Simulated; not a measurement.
# Co4Br8, PBE: a self-consistent calculation at fixed positions

Program: an electronic-structure code (development build), plane waves with its own PAW datasets. The cell is strained, with displaced atoms. It was generated, and needn't be a real material.

## Input

Lengths are in Å, energies in eV and positions fractional. Keys for the starting density, mixing and convergence are left out.

```yaml
crystal:
  lattice:
    - [3.641454, 6.356217, -0.076725]
    - [-3.736437, 6.411055, 0.055073]
    - [-0.109593, -0.010395, 6.2301]
  atoms:
    - { symbol: Co, position: [0.972867, 0.002571, 0.021503] }
    - { symbol: Co, position: [0.004692, 0.480231, 0.001133] }
    - { symbol: Co, position: [0.491394, 0.013494, 0.999786] }
    - { symbol: Co, position: [0.506248, 0.488852, 0.00799] }
    - { symbol: Br, position: [0.152307, 0.143117, 0.244236] }
    - { symbol: Br, position: [0.172455, 0.65333, 0.277211] }
    - { symbol: Br, position: [0.668014, 0.18031, 0.236457] }
    - { symbol: Br, position: [0.652899, 0.681268, 0.247396] }
    - { symbol: Br, position: [0.349445, 0.312213, 0.737396] }
    - { symbol: Br, position: [0.328927, 0.828011, 0.734636] }
    - { symbol: Br, position: [0.853915, 0.304423, 0.755637] }
    - { symbol: Br, position: [0.852203, 0.837329, 0.782155] }
kpoints:
  mp_grid: { grid: [3, 3, 3], shift: [0.5, 0.0, 0.5] }
magnetization:
  spin_polarized: false
scf:
  occupations: { method: fermi_dirac }
  lower_state_search: "off"
hamiltonian:
  pseudopotentials: { kind: paw }
  xc: pbe
basis:
  ecutwfc: 420
```

## Result

- Free energy: -42770.1089 eV per cell, -3564.1757 eV per atom (its zero depends on the PAW datasets)
- Energy extrapolated to zero smearing: -42769.7585 eV per cell
- Valence electrons: 124
- k-points at the start of the run: 14
- Spin: not polarised

Electrons near each atom are the smooth valence density's integral over a sphere (radii in Å: Co 1.39, Br 1.40). The spheres may overlap, only waves up to 11 Å⁻¹ are summed, and the values aren't ionic charges.

| Atom | Electrons |
|---|---|
| Co 1 | 16.45 |
| Co 2 | 16.07 |
| Co 3 | 16.15 |
| Co 4 | 16.15 |
| Br 5 | 6.06 |
| Br 6 | 5.97 |
| Br 7 | 6.11 |
| Br 8 | 6.01 |
| Br 9 | 6.01 |
| Br 10 | 5.96 |
| Br 11 | 6.03 |
| Br 12 | 6.06 |

Long-wave Fourier components of the smooth valence density, as the integral over the cell of the density times exp(-iG·r), in electrons:

| h k l | d, Å | Re | Im |
|---|---|---|---|
| 0 1 0 | 6.427 | 1.99 | -5.06 |
| 1 1 0 | 6.383 | 2.47 | 1.76 |
| 1 0 0 | 6.344 | 0.49 | 1.29 |
| 0 0 1 | 6.227 | 62.5 | -2.98 |
| 0 1 1 | 4.539 | 1.88 | -4.94 |
| 1 0 -1 | 4.518 | -0.58 | 5.02 |
| 1 1 -1 | 4.466 | -0.09 | 4.67 |
| 1 1 1 | 4.449 | -1.47 | -0.81 |
| 0 1 -1 | 4.409 | 0.25 | -4.66 |
| 1 0 1 | 4.374 | 1.13 | 3.69 |
| 1 2 0 | 3.710 | 0.04 | 2.81 |
| 1 -1 0 | 3.687 | -0.02 | 1.84 |
| 2 1 0 | 3.662 | -0.35 | 3.53 |
| 1 -1 -1 | 3.223 | 0.06 | 3.45 |

This state isn't known to be the ground state. Spin polarisation was switched off, and a magnetic state may lie much lower.
